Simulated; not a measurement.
# CI4, r2SCAN: a self-consistent calculation at fixed positions

Program: an electronic-structure code (development build), plane waves with its own PAW datasets. The system is an isolated atom, molecule or cluster in a periodic box.

## Input

Lengths are in Å, energies in eV and positions fractional. Keys for the starting density, mixing and convergence are left out.

```yaml
crystal:
  lattice:
    - [12.230611, 0.0, 0.0]
    - [0.0, 12.87413, 0.0]
    - [0.0, 0.0, 12.889179]
  atoms:
    - { symbol: C, position: [0.503683356, 0.511071465, 0.492919052] }
    - { symbol: I, position: [0.617069233, 0.533506192, 0.363365062] }
    - { symbol: I, position: [0.382930767, 0.636210177, 0.481329996] }
    - { symbol: I, position: [0.424096092, 0.363789823, 0.482116844] }
    - { symbol: I, position: [0.589479267, 0.520510698, 0.636634938] }
kpoints:
  mp_grid: { grid: [1, 1, 1], shift: [0.0, 0.0, 0.0] }
magnetization:
  spin_polarized: false
scf:
  occupations: { method: fermi_dirac }
  lower_state_search: "off"
hamiltonian:
  pseudopotentials: { kind: paw }
  xc: r2scan
basis:
  ecutwfc: 500
```

## Result

- Free energy: -30360.6102 eV per cell, -6072.1220 eV per atom (its zero depends on the PAW datasets)
- Energy extrapolated to zero smearing: -30360.6101 eV per cell
- Valence electrons: 72
- k-points at the start of the run: 1
- Spin: not polarised

Electrons near each atom are the smooth valence density's integral over a sphere (radii in Å: C 1.06, I 1.40). The spheres may overlap, only waves up to 11 Å⁻¹ are summed, and the values aren't ionic charges.

| Atom | Electrons |
|---|---|
| C 1 | 3.67 |
| I 2 | 15.09 |
| I 3 | 15.09 |
| I 4 | 15.12 |
| I 5 | 15.12 |

Long-wave Fourier components of the smooth valence density, as its integral over the cell times exp(-iG·r), in electrons:

| h k l | d, Å | Re | Im |
|---|---|---|---|
| 0 0 1 | 12.889 | -58.0 | -3.93 |
| 0 1 0 | 12.874 | -57.8 | 5.80 |
| 1 0 0 | 12.231 | -56.5 | 1.30 |
| 0 1 1 | 9.109 | 45.9 | -1.37 |
| 0 1 -1 | 9.109 | 43.9 | -6.18 |
| 1 0 1 | 8.872 | 45.3 | 6.99 |
| 1 0 -1 | 8.872 | 46.1 | 3.23 |
| 1 1 0 | 8.867 | 44.6 | -9.70 |
| 1 -1 0 | 8.867 | 46.1 | -4.29 |
| 1 1 1 | 7.305 | -36.4 | 1.68 |
| 1 1 -1 | 7.305 | -35.2 | 2.12 |
| 1 -1 1 | 7.305 | -34.9 | -1.80 |
| 1 -1 -1 | 7.305 | -35.4 | 0.69 |
| 0 0 2 | 6.445 | 28.0 | 7.04 |

This state isn't known to be the ground state.
